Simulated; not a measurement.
# O8B4Hg2La2, PBEsol: a self-consistent calculation at fixed positions

Program: an electronic-structure code (development build), plane waves with its own PAW datasets. The cell is a known structure type with other elements put in, then strained and with its atoms displaced. It was generated, and needn't be a real material.

## Input

Lengths are in Å, energies in eV and positions fractional. Keys for the starting density, mixing and convergence are left out.

```yaml
crystal:
  lattice:
    - [4.268834, -0.000168, -0.000964]
    - [2.050104, 6.354501, 0.00051]
    - [0.107932, 1.161963, 8.172944]
  atoms:
    - { symbol: O, position: [0.518783, 0.622843, 0.1822] }
    - { symbol: O, position: [0.471746, 0.379592, 0.818858] }
    - { symbol: B, position: [0.437899, 0.435059, 0.193019] }
    - { symbol: B, position: [0.564005, 0.557909, 0.807945] }
    - { symbol: O, position: [0.628622, 0.236354, 0.20889] }
    - { symbol: O, position: [0.376041, 0.762442, 0.792383] }
    - { symbol: B, position: [0.834175, 0.651205, 0.146515] }
    - { symbol: B, position: [0.16093, 0.356006, 0.855284] }
    - { symbol: O, position: [0.105938, 0.456345, 0.178089] }
    - { symbol: O, position: [0.897236, 0.537605, 0.822049] }
    - { symbol: O, position: [0.839769, 0.845422, 0.080573] }
    - { symbol: O, position: [0.166516, 0.150879, 0.920795] }
    - { symbol: Hg, position: [0.855446, 0.798536, 0.455716] }
    - { symbol: Hg, position: [0.146268, 0.204558, 0.545454] }
    - { symbol: La, position: [0.211787, 0.03192, 0.220208] }
    - { symbol: La, position: [0.782786, 0.970593, 0.777049] }
kpoints:
  mp_grid: { grid: [5, 3, 3], shift: [0.0, 0.0, 0.0] }
magnetization:
  spin_polarized: false
scf:
  occupations: { method: methfessel_paxton, width: 0.023 }
  lower_state_search: "off"
hamiltonian:
  pseudopotentials: { kind: paw }
  xc: pbesol
basis:
  ecutwfc: 420
```

## Result

- Free energy: -44771.1752 eV per cell, -2798.1985 eV per atom (its zero depends on the PAW datasets)
- Energy extrapolated to zero smearing: -44771.1754 eV per cell
- Valence electrons: 122
- k-points at the start of the run: 23
- Spin: not polarised

Electrons near each atom are the smooth valence density's integral over a sphere (radii in Å: O 0.95, B 1.15, Hg 1.40, La 1.40). The spheres may overlap, only waves up to 11 Å⁻¹ are summed, and the values aren't ionic charges.

| Atom | Electrons |
|---|---|
| O 1 | 5.98 |
| O 2 | 6.03 |
| B 3 | 5.49 |
| B 4 | 5.47 |
| O 5 | 5.89 |
| O 6 | 5.86 |
| B 7 | 4.95 |
| B 8 | 5.12 |
| O 9 | 5.98 |
| O 10 | 6.03 |
| O 11 | 5.85 |
| O 12 | 5.81 |
| Hg 13 | 18.63 |
| Hg 14 | 18.63 |
| La 15 | 8.18 |
| La 16 | 8.17 |

Long-wave Fourier components of the smooth valence density, as its integral over the cell times exp(-iG·r), in electrons:

| h k l | d, Å | Re | Im |
|---|---|---|---|
| 0 0 1 | 8.173 | -4.57 | 0.05 |
| 0 1 0 | 6.291 | 8.09 | -0.33 |
| 0 1 1 | 5.364 | -6.52 | -0.16 |
| 0 1 -1 | 4.677 | -16.8 | 0.18 |
| 0 0 2 | 4.086 | -5.22 | -0.30 |
| 1 0 0 | 4.061 | 15.9 | -0.41 |
| 1 1 0 | 4.023 | -18.6 | 0.34 |
| 1 1 1 | 3.697 | 17.6 | -0.79 |
| 1 0 -1 | 3.683 | -18.5 | -0.08 |
| 0 1 2 | 3.671 | 4.07 | -0.06 |
| 1 0 1 | 3.592 | -10.1 | -0.47 |
| 1 1 -1 | 3.528 | 5.37 | 0.12 |
| 0 1 -2 | 3.226 | 20.8 | 0.37 |
| 0 2 0 | 3.146 | -16.4 | 0.55 |

This state isn't known to be the ground state.
